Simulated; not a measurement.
# Ag5CaW4Mg4, r2SCAN: a self-consistent calculation at fixed positions

Program: an electronic-structure code (development build), plane waves with its own PAW datasets. The cell is a stack of two films. It was generated, and needn't be a real material.

## Input

Lengths are in Å, energies in eV and positions fractional. Keys for the starting density, mixing and convergence are left out.

```yaml
crystal:
  lattice:
    - [4.703143, 0.00039, 0.000186]
    - [0.000472, 5.691156, 0.004805]
    - [0.00061, 0.012989, 15.379892]
  atoms:
    - { symbol: Ag, position: [0.050785, 0.006108, 0.061754] }
    - { symbol: Ag, position: [0.09557, 0.545305, 0.152863] }
    - { symbol: Ag, position: [0.560991, 0.239864, 0.106785] }
    - { symbol: Ag, position: [0.583769, 0.782961, 0.108703] }
    - { symbol: Ag, position: [0.565005, 0.553854, 0.263239] }
    - { symbol: Ca, position: [0.108957, 0.055117, 0.258317] }
    - { symbol: W, position: [0.910339, 0.939638, 0.591581] }
    - { symbol: W, position: [0.915804, 0.9422, 0.916341] }
    - { symbol: W, position: [0.89657, 0.596065, 0.404086] }
    - { symbol: W, position: [0.87398, 0.57826, 0.746785] }
    - { symbol: Mg, position: [0.412041, 0.44601, 0.588028] }
    - { symbol: Mg, position: [0.422449, 0.447866, 0.90522] }
    - { symbol: Mg, position: [0.435907, 0.060417, 0.421898] }
    - { symbol: Mg, position: [0.379687, 0.065441, 0.744514] }
kpoints:
  mp_grid: { grid: [4, 3, 2], shift: [0.0, 0.0, 0.0] }
magnetization:
  spin_polarized: false
scf:
  occupations: { method: fermi_dirac, width: 0.1459 }
  lower_state_search: "off"
hamiltonian:
  pseudopotentials: { kind: paw }
  xc: r2scan
basis:
  ecutwfc: 500
```

## Result

- Free energy: -89110.9074 eV per cell, -6365.0648 eV per atom (its zero depends on the PAW datasets)
- Energy extrapolated to zero smearing: -89110.3635 eV per cell
- Valence electrons: 201
- k-points at the start of the run: 14
- Spin: not polarised

Electrons near each atom are the smooth valence density's integral over a sphere (radii in Å: Ag 1.40, Ca 1.40, W 1.40, Mg 1.40). The spheres may overlap, only waves up to 11 Å⁻¹ are summed, and the values aren't ionic charges.

| Atom | Electrons |
|---|---|
| Ag 1 | 18.32 |
| Ag 2 | 18.04 |
| Ag 3 | 18.07 |
| Ag 4 | 18.15 |
| Ag 5 | 18.06 |
| Ca 6 | 8.32 |
| W 7 | 11.72 |
| W 8 | 11.95 |
| W 9 | 11.79 |
| W 10 | 11.73 |
| Mg 11 | 8.57 |
| Mg 12 | 8.55 |
| Mg 13 | 8.64 |
| Mg 14 | 8.59 |

Long-wave Fourier components of the smooth valence density, as its integral over the cell times exp(-iG·r), in electrons:

| h k l | d, Å | Re | Im |
|---|---|---|---|
| 0 0 1 | 15.380 | 34.7 | -38.0 |
| 0 0 2 | 7.690 | -5.32 | -41.8 |
| 0 1 0 | 5.691 | -1.68 | 14.6 |
| 0 1 1 | 5.340 | 16.9 | 12.8 |
| 0 1 -1 | 5.335 | 6.10 | -14.7 |
| 0 0 3 | 5.127 | -14.7 | -25.0 |
| 1 0 0 | 4.703 | -3.63 | 9.14 |
| 0 1 2 | 4.578 | 30.5 | -10.2 |
| 0 1 -2 | 4.571 | 30.0 | -0.09 |
| 1 0 1 | 4.498 | 0.88 | 10.6 |
| 1 0 -1 | 4.497 | 0.21 | -12.7 |
| 1 0 2 | 4.012 | 6.26 | 4.39 |
| 1 0 -2 | 4.012 | 9.56 | -2.39 |
| 0 0 4 | 3.845 | -31.4 | -8.33 |

This state isn't known to be the ground state.
